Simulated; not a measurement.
# Pd2Se4, HSE06: a self-consistent calculation at fixed positions

Program: an electronic-structure code (development build), plane waves with its own PAW datasets. The cell is a known structure type with other elements put in, at an estimated volume. It was generated, and needn't be a real material.

## Input

Lengths are in Å, energies in eV and positions fractional. Keys for the starting density, mixing and convergence are left out.

```yaml
crystal:
  lattice:
    - [0.0, 5.48083566, 0.0]
    - [5.48083566, 0.0, 0.0]
    - [2.74041833, 2.74041833, -4.94482408]
  atoms:
    - { symbol: Pd, position: [0.5, 0.5, 0.0], spin: 0.7 }
    - { symbol: Se, position: [0.3882, 0.8944, 0.7436], spin: 0.0 }
    - { symbol: Se, position: [0.1056, 0.1318, 0.2564], spin: 0.0 }
    - { symbol: Se, position: [0.8682, 0.362, 0.7436], spin: 0.0 }
    - { symbol: Se, position: [0.638, 0.6118, 0.2564], spin: 0.0 }
    - { symbol: Pd, position: [0.25, 0.75, 0.5], spin: 0.7 }
  symmetry: { detect: false, time_reversal: true }
kpoints:
  mp_grid: { grid: [2, 2, 2], shift: [0, 0, 0] }
magnetization:
  spin_polarized: true
scf:
  occupations: { method: gaussian, width: 0.0119 }
hamiltonian:
  pseudopotentials: { kind: paw }
  xc: hse06
basis:
  ecutwfc: 420
```

## Result

The hybrid ran on the mesh above. Its free energy and density were then corrected to a 4×4×4 mesh, by adding the change that a PBE run showed between the two meshes.

- Free energy: -35830.6007 eV per cell, -5971.7668 eV per atom (its zero depends on the PAW datasets)
- Valence electrons: 100
- k-points at the start of the run: 8
- Spin: collinear
- Total spin moment of the cell: about 0.7 μB

Electrons near each atom are the smooth valence density's integral over a sphere (radii in Å: Pd 1.40, Se 1.40). The spheres may overlap, only waves up to 11 Å⁻¹ are summed, and the values aren't ionic charges. The spin moments are the program's own, from other spheres that don't overlap.

| Atom | Electrons | Spin moment, μB |
|---|---|---|
| Pd 1 | 17.58 | 0.31 |
| Se 2 | 14.98 | 0.07 |
| Se 3 | 14.98 | 0.07 |
| Se 4 | 14.98 | 0.07 |
| Se 5 | 14.98 | 0.07 |
| Pd 6 | 17.52 | -0.10 |

Long-wave Fourier components of the smooth valence density, as the integral over the cell of the density times exp(-iG·r), in electrons:

| h k l | d, Å | Re | Im |
|---|---|---|---|
| 0 0 1 | 4.945 | -2.19 | 0.00 |
| 0 1 1 | 4.794 | -14.2 | -11.7 |
| 1 0 1 | 4.794 | -14.1 | 11.7 |
| 0 1 0 | 4.794 | -14.2 | 11.7 |
| 1 0 0 | 4.794 | -14.1 | -11.7 |
| 1 -1 0 | 3.876 | -0.31 | 0.00 |
| 1 1 1 | 3.876 | -0.31 | 0.00 |
| 1 1 2 | 3.050 | 23.5 | 43.3 |
| 1 -1 1 | 3.050 | 23.5 | -43.3 |
| 1 -1 -1 | 3.050 | 23.5 | 43.3 |
| 1 1 0 | 3.050 | 23.5 | -43.3 |
| 0 1 2 | 2.825 | -11.5 | 13.2 |
| 1 0 2 | 2.825 | -11.5 | -13.2 |
| 0 1 -1 | 2.825 | -11.5 | -13.2 |

This state isn't known to be the ground state. The atoms' spin moments are those before the correction to the finer mesh.
